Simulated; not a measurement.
# MoSe, a composed functional: a self-consistent calculation at fixed positions

Program: an electronic-structure code (development build), plane waves with its own PAW datasets. The cell is a known structure type with other elements put in, at an estimated volume. It was generated, and needn't be a real material.

## Input

Lengths are in Å, energies in eV and positions fractional. Keys for the starting density, mixing and convergence are left out.

```yaml
crystal:
  lattice:
    - [3.600167, 0.0, 0.0]
    - [0.0, 3.600167, 0.0]
    - [0.0, 0.0, 3.600167]
  atoms:
    - { symbol: Mo, position: [0.0, 0.0, 0.0] }
    - { symbol: Se, position: [0.5, 0.5, 0.5] }
kpoints:
  mp_grid: { grid: [5, 5, 5], shift: [0.0, 0.0, 0.0] }
magnetization:
  spin_polarized: false
scf:
  occupations: { method: fermi_dirac, width: 0.0492 }
  lower_state_search: "off"
hamiltonian:
  pseudopotentials: { kind: paw }
  xc: { exchange: { slater: 0.85, b88: 0.15 }, correlation: lda }
basis:
  ecutwfc: 420
```

## Result

- Free energy: -10270.1343 eV per cell, -5135.0671 eV per atom (its zero depends on the PAW datasets)
- Energy extrapolated to zero smearing: -10270.1116 eV per cell
- Valence electrons: 30
- k-points at the start of the run: 10
- Spin: not polarised

Electrons near each atom are the smooth valence density's integral over a sphere (radii in Å: Mo 1.40, Se 1.40). The spheres may overlap, only waves up to 11 Å⁻¹ are summed, and the values aren't ionic charges.

| Atom | Electrons |
|---|---|
| Mo 1 | 12.11 |
| Se 2 | 14.74 |

Long-wave Fourier components of the smooth valence density, as its integral over the cell times exp(-iG·r), in electrons:

| h k l | d, Å | Re | Im |
|---|---|---|---|
| 0 0 1 | 3.600 | -3.03 | 0.00 |
| 0 1 0 | 3.600 | -3.03 | 0.00 |
| 1 0 0 | 3.600 | -3.03 | 0.00 |
| 0 1 1 | 2.546 | 15.9 | 0.00 |
| 0 1 -1 | 2.546 | 15.9 | 0.00 |
| 1 0 1 | 2.546 | 15.9 | 0.00 |
| 1 0 -1 | 2.546 | 15.9 | 0.00 |
| 1 1 0 | 2.546 | 15.9 | 0.00 |
| 1 -1 0 | 2.546 | 15.9 | 0.00 |
| 1 1 1 | 2.079 | -3.36 | 0.00 |
| 1 1 -1 | 2.079 | -3.36 | 0.00 |
| 1 -1 1 | 2.079 | -3.36 | 0.00 |
| 1 -1 -1 | 2.079 | -3.36 | 0.00 |
| 0 0 2 | 1.800 | 10.6 | 0.00 |

This state isn't known to be the ground state.
